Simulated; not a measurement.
# Ag2S6Ta2, r2SCAN: a self-consistent calculation at fixed positions

Program: an electronic-structure code (development build), plane waves with its own PAW datasets. The cell matches entry 1509527 of the Crystallography Open Database, at 0.967 times its volume per atom.

## Input

Lengths are in Å, energies in eV and positions fractional. Keys for the starting density, mixing and convergence are left out.

```yaml
crystal:
  lattice:
    - [1.66873568, 6.95119497, 0.0]
    - [1.66873568, -6.95119497, 0.0]
    - [0.0, 0.0, -7.66130367]
  atoms:
    - { symbol: Ag, position: [0.998, 0.002, 0.75] }
    - { symbol: Ag, position: [0.002, 0.998, 0.25] }
    - { symbol: S, position: [0.893, 0.107, 0.015] }
    - { symbol: S, position: [0.107, 0.893, 0.515] }
    - { symbol: S, position: [0.675, 0.325, 0.836] }
    - { symbol: S, position: [0.325, 0.675, 0.336] }
    - { symbol: Ta, position: [0.2621, 0.7379, 0.012] }
    - { symbol: Ta, position: [0.7379, 0.2621, 0.512] }
    - { symbol: S, position: [0.668, 0.332, 0.186] }
    - { symbol: S, position: [0.332, 0.668, 0.686] }
kpoints:
  mp_grid: { grid: [6, 6, 3], shift: [0.5, 0.5, 0.5] }
magnetization:
  spin_polarized: false
scf:
  occupations: { method: fermi_dirac }
  lower_state_search: "off"
hamiltonian:
  pseudopotentials: { kind: paw }
  xc: r2scan
basis:
  ecutwfc: 500
```

## Result

- Free energy: -40539.1029 eV per cell, -4053.9103 eV per atom (its zero depends on the PAW datasets)
- Energy extrapolated to zero smearing: -40539.0959 eV per cell
- Valence electrons: 100
- k-points at the start of the run: 24
- Spin: not polarised

Electrons near each atom are the smooth valence density's integral over a sphere (radii in Å: Ag 1.40, S 1.32, Ta 1.40). The spheres may overlap, only waves up to 11 Å⁻¹ are summed, and the values aren't ionic charges.

| Atom | Electrons |
|---|---|
| Ag 1 | 18.06 |
| Ag 2 | 18.06 |
| S 3 | 5.61 |
| S 4 | 5.61 |
| S 5 | 5.53 |
| S 6 | 5.53 |
| Ta 7 | 11.32 |
| Ta 8 | 11.32 |
| S 9 | 5.50 |
| S 10 | 5.50 |

Long-wave Fourier components of the smooth valence density, as its integral over the cell times exp(-iG·r), in electrons:

| h k l | d, Å | Re | Im |
|---|---|---|---|
| 1 -1 0 | 6.951 | 3.76 | 0.00 |
| 1 -1 1 | 5.148 | -0.62 | 5.00 |
| 1 -1 -1 | 5.148 | 0.62 | 5.00 |
| 0 0 2 | 3.831 | -14.2 | -2.65 |
| 2 -2 0 | 3.476 | 31.2 | 0.00 |
| 1 -1 2 | 3.355 | -36.2 | 0.97 |
| 1 -1 -2 | 3.355 | -36.2 | -0.97 |
| 1 0 0 | 3.245 | 24.6 | 0.00 |
| 0 1 0 | 3.245 | 24.6 | 0.00 |
| 2 -2 1 | 3.165 | -1.39 | 3.09 |
| 2 -2 -1 | 3.165 | 1.39 | 3.09 |
| 1 0 1 | 2.988 | -0.79 | -5.44 |
| 1 0 -1 | 2.988 | 0.79 | -5.44 |
| 0 1 1 | 2.988 | 0.79 | 5.44 |

This state isn't known to be the ground state.
